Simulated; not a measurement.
# La2RhO4, a composed functional: a self-consistent calculation at fixed positions

Program: an electronic-structure code (development build), plane waves with its own PAW datasets. The cell is a known structure type with other elements put in, at an estimated volume. It was generated, and needn't be a real material.

## Input

Lengths are in Å, energies in eV and positions fractional. Keys for the starting density, mixing and convergence are left out.

```yaml
crystal:
  lattice:
    - [0.0, 3.997551, 0.0]
    - [3.997551, 0.0, 0.0]
    - [1.998776, 1.998776, -6.220604]
  atoms:
    - { symbol: La, position: [0.351, 0.351, 0.298] }
    - { symbol: La, position: [0.649, 0.649, 0.702] }
    - { symbol: Rh, position: [0.0, 0.0, 0.0] }
    - { symbol: O, position: [0.5, 0.0, 0.0] }
    - { symbol: O, position: [0.0, 0.5, 0.0] }
    - { symbol: O, position: [0.75, 0.25, 0.5] }
    - { symbol: O, position: [0.25, 0.75, 0.5] }
kpoints:
  mp_grid: { grid: [5, 5, 3], shift: [0.0, 0.0, 0.0] }
magnetization:
  spin_polarized: false
scf:
  occupations: { method: tetrahedron }
  lower_state_search: "off"
hamiltonian:
  pseudopotentials: { kind: paw }
  xc: { exchange: { slater: 0.43, rpw86: 0.57 }, correlation: pbe }
basis:
  ecutwfc: 420
```

## Result

- Free energy: -20968.9975 eV per cell, -2995.5711 eV per atom (its zero depends on the PAW datasets)
- Valence electrons: 63
- k-points at the start of the run: 24
- Spin: not polarised

Electrons near each atom are the smooth valence density's integral over a sphere (radii in Å: La 1.40, Rh 1.40, O 0.95). The spheres may overlap, only waves up to 11 Å⁻¹ are summed, and the values aren't ionic charges.

| Atom | Electrons |
|---|---|
| La 1 | 8.33 |
| La 2 | 8.33 |
| Rh 3 | 16.57 |
| O 4 | 5.67 |
| O 5 | 5.67 |
| O 6 | 5.70 |
| O 7 | 5.70 |

Long-wave Fourier components of the smooth valence density, as its integral over the cell times exp(-iG·r), in electrons:

| h k l | d, Å | Re | Im |
|---|---|---|---|
| 0 0 1 | 6.221 | 9.80 | 0.00 |
| 0 1 0 | 3.806 | 5.76 | 0.00 |
| 1 0 0 | 3.806 | 5.76 | 0.00 |
| 0 1 1 | 3.806 | 5.76 | 0.00 |
| 1 0 1 | 3.806 | 5.76 | 0.00 |
| 0 0 2 | 3.110 | 22.1 | 0.00 |
| 0 1 2 | 2.878 | 17.3 | 0.00 |
| 0 1 -1 | 2.878 | 17.3 | 0.00 |
| 1 0 2 | 2.878 | 17.3 | 0.00 |
| 1 0 -1 | 2.878 | 17.3 | 0.00 |
| 1 -1 0 | 2.827 | 0.15 | 0.00 |
| 1 1 1 | 2.827 | 0.15 | 0.00 |
| 1 1 0 | 2.574 | 7.66 | 0.00 |
| 1 1 2 | 2.574 | 7.65 | 0.00 |

This state isn't known to be the ground state.
